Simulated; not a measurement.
# LiS4Zn, PBE: a self-consistent calculation at fixed positions

Program: an electronic-structure code (development build), plane waves with its own PAW datasets. The cell is a crystal's, with a point defect. It was generated, and needn't be a real material.

## Input

Lengths are in Å, energies in eV and positions fractional. Keys for the starting density, mixing and convergence are left out.

```yaml
crystal:
  lattice:
    - [-0.06429, 5.835813, 0.049035]
    - [5.771059, -0.06429, 0.004536]
    - [2.849861, 2.847674, -4.39595]
  atoms:
    - { symbol: Li, position: [0.509844, 0.507216, 0.992477] }
    - { symbol: S, position: [0.376659, 0.927851, 0.749496] }
    - { symbol: S, position: [0.065252, 0.159215, 0.264724] }
    - { symbol: S, position: [0.840298, 0.362481, 0.709597] }
    - { symbol: S, position: [0.640744, 0.594674, 0.287439] }
    - { symbol: Zn, position: [0.979828, 0.989147, 0.029974] }
kpoints:
  mp_grid: { grid: [4, 4, 4], shift: [0.5, 0.5, 0.5] }
magnetization:
  spin_polarized: false
scf:
  occupations: { method: fermi_dirac }
  lower_state_search: "off"
hamiltonian:
  pseudopotentials: { kind: paw }
  xc: pbe
total_charge: -2
basis:
  ecutwfc: 420
```

## Result

- Free energy: -7125.4433 eV per cell, -1187.5739 eV per atom (its zero depends on the PAW datasets)
- Energy extrapolated to zero smearing: -7125.3154 eV per cell
- Valence electrons: 41
- k-points at the start of the run: 32
- Spin: not polarised

Electrons near each atom are the smooth valence density's integral over a sphere (radii in Å: Li 1.40, S 1.32, Zn 1.40). The spheres may overlap, only waves up to 11 Å⁻¹ are summed, and the values aren't ionic charges.

| Atom | Electrons |
|---|---|
| Li 1 | 2.90 |
| S 2 | 5.23 |
| S 3 | 5.26 |
| S 4 | 5.17 |
| S 5 | 5.26 |
| Zn 6 | 11.61 |

Long-wave Fourier components of the smooth valence density, as its integral over the cell times exp(-iG·r), in electrons:

| h k l | d, Å | Re | Im |
|---|---|---|---|
| 1 0 0 | 4.909 | 8.28 | 3.69 |
| 0 1 0 | 4.837 | 7.68 | -1.84 |
| 1 0 1 | 4.832 | 8.58 | -4.32 |
| 0 1 1 | 4.828 | 9.12 | 1.72 |
| 0 0 1 | 4.422 | 9.59 | -1.76 |
| 1 -1 0 | 4.149 | 11.2 | -0.21 |
| 1 1 1 | 4.058 | 10.9 | 0.95 |
| 1 -1 -1 | 3.042 | 7.92 | 11.9 |
| 1 1 0 | 3.010 | 10.6 | -8.79 |
| 1 -1 1 | 3.010 | 12.0 | -10.6 |
| 1 1 2 | 2.970 | 10.0 | 7.75 |
| 2 0 1 | 2.917 | 1.38 | -1.63 |
| 0 2 1 | 2.885 | 1.30 | 0.94 |
| 1 0 -1 | 2.650 | 5.02 | 3.00 |

This state isn't known to be the ground state.
